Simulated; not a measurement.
# Cu5O, a composed functional: a self-consistent calculation at fixed positions

Program: an electronic-structure code (development build), plane waves with its own PAW datasets. The cell is a known structure type with other elements put in, at an estimated volume. It was generated, and needn't be a real material.

## Input

Lengths are in Å, energies in eV and positions fractional. Keys for the starting density, mixing and convergence are left out.

```yaml
crystal:
  lattice:
    - [4.699107, 0.0, 0.0]
    - [-2.349553, 4.069546, 0.0]
    - [0.0, 0.0, 3.624591]
  atoms:
    - { symbol: Cu, position: [0.3333, 0.6667, 0.0] }
    - { symbol: Cu, position: [0.6666, 0.3333, 0.0] }
    - { symbol: O, position: [0.0, 0.0, 0.0] }
    - { symbol: Cu, position: [0.5, 0.0, 0.5] }
    - { symbol: Cu, position: [0.5, 0.5, 0.5] }
    - { symbol: Cu, position: [0.0, 0.5, 0.5] }
kpoints:
  mp_grid: { grid: [3, 3, 3], shift: [0, 0, 0] }
magnetization:
  spin_polarized: false
scf:
  occupations: { method: fermi_dirac, width: 0.0123 }
hamiltonian:
  pseudopotentials: { kind: paw }
  xc: { preset: r2scan0, exx: 0.159 }
basis:
  ecutwfc: 500
```

## Result

The hybrid ran on the mesh above. Its free energy and density were then corrected to a 5×5×5 mesh, by adding the change that an r2SCAN run showed between the two meshes.

- Free energy: -33710.0876 eV per cell, -5618.3479 eV per atom (its zero depends on the PAW datasets)
- Valence electrons: 101
- k-points at the start of the run: 8
- Spin: not polarised

Electrons near each atom are the smooth valence density's integral over a sphere (radii in Å: Cu 1.40, O 0.95). The spheres may overlap, only waves up to 11 Å⁻¹ are summed, and the values aren't ionic charges.

| Atom | Electrons |
|---|---|
| Cu 1 | 18.97 |
| Cu 2 | 18.97 |
| O 3 | 5.33 |
| Cu 4 | 19.08 |
| Cu 5 | 19.08 |
| Cu 6 | 19.08 |

Long-wave Fourier components of the smooth valence density, as its integral over the cell times exp(-iG·r), in electrons:

| h k l | d, Å | Re | Im |
|---|---|---|---|
| 1 0 0 | 4.069 | -27.4 | -0.01 |
| 1 -1 0 | 4.069 | -27.4 | -0.01 |
| 0 1 0 | 4.069 | -27.3 | 0.00 |
| 0 0 1 | 3.625 | -10.9 | 0.00 |
| 1 0 1 | 2.707 | 4.13 | 0.00 |
| 1 0 -1 | 2.707 | 4.13 | 0.00 |
| 1 -1 1 | 2.707 | 4.13 | 0.00 |
| 1 -1 -1 | 2.707 | 4.13 | 0.00 |
| 0 1 1 | 2.707 | 4.14 | 0.00 |
| 0 1 -1 | 2.707 | 4.14 | 0.00 |
| 2 -1 0 | 2.350 | 16.6 | 0.02 |
| 1 -2 0 | 2.350 | 16.6 | 0.01 |
| 1 1 0 | 2.350 | 16.6 | 0.01 |
| 2 0 0 | 2.035 | 26.2 | -0.01 |

This state isn't known to be the ground state.
